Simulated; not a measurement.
# WCl6, r2SCAN: a self-consistent calculation at fixed positions

Program: an electronic-structure code (development build), plane waves with its own PAW datasets. The cell matches entry 1537510 of the Crystallography Open Database, at 0.971 times its volume per atom.

## Input

Lengths are in Å, energies in eV and positions fractional. Keys for the starting density, mixing and convergence are left out.

```yaml
crystal:
  lattice:
    - [3.014634, 5.221497, 0.0]
    - [-3.014634, 5.221497, 0.0]
    - [-3.014634, 1.740496, 5.506362]
  atoms:
    - { symbol: W, position: [0.0, 0.0, 0.0] }
    - { symbol: Cl, position: [0.375, 0.84, 0.24] }
    - { symbol: Cl, position: [0.785, 0.135, 0.24] }
    - { symbol: Cl, position: [0.08, 0.545, 0.24] }
    - { symbol: Cl, position: [0.625, 0.16, 0.76] }
    - { symbol: Cl, position: [0.215, 0.865, 0.76] }
    - { symbol: Cl, position: [0.92, 0.455, 0.76] }
kpoints:
  mp_grid: { grid: [4, 4, 3], shift: [0.0, 0.0, 0.0] }
magnetization:
  spin_polarized: false
scf:
  occupations: { method: fermi_dirac }
  lower_state_search: "off"
hamiltonian:
  pseudopotentials: { kind: paw }
  xc: r2scan
basis:
  ecutwfc: 500
```

## Result

- Free energy: -16905.2697 eV per cell, -2415.0385 eV per atom (its zero depends on the PAW datasets)
- Energy extrapolated to zero smearing: -16905.2697 eV per cell
- Valence electrons: 56
- k-points at the start of the run: 26
- Spin: not polarised

Electrons near each atom are the smooth valence density's integral over a sphere (radii in Å: W 1.40, Cl 1.28). The spheres may overlap, only waves up to 11 Å⁻¹ are summed, and the values aren't ionic charges.

| Atom | Electrons |
|---|---|
| W 1 | 12.96 |
| Cl 2 | 6.32 |
| Cl 3 | 6.32 |
| Cl 4 | 6.32 |
| Cl 5 | 6.32 |
| Cl 6 | 6.32 |
| Cl 7 | 6.32 |

Long-wave Fourier components of the smooth valence density, as its integral over the cell times exp(-iG·r), in electrons:

| h k l | d, Å | Re | Im |
|---|---|---|---|
| 0 0 1 | 5.506 | 13.2 | 0.00 |
| 0 1 1 | 4.979 | 14.7 | 0.00 |
| 1 0 0 | 4.979 | 14.7 | 0.00 |
| 1 1 0 | 4.979 | 14.7 | 0.00 |
| 1 1 1 | 4.413 | 12.2 | 0.00 |
| 0 1 0 | 4.413 | 12.2 | 0.00 |
| 1 0 -1 | 4.413 | 12.2 | 0.00 |
| 1 0 1 | 3.239 | 6.20 | 0.00 |
| 1 1 -1 | 3.239 | 6.20 | 0.00 |
| 0 1 2 | 3.239 | 6.20 | 0.00 |
| 1 2 1 | 3.015 | -2.58 | 0.00 |
| 2 1 0 | 3.015 | -2.58 | 0.00 |
| 1 -1 -1 | 3.015 | -2.58 | 0.00 |
| 0 1 -1 | 2.792 | 4.23 | 0.00 |

This state isn't known to be the ground state.
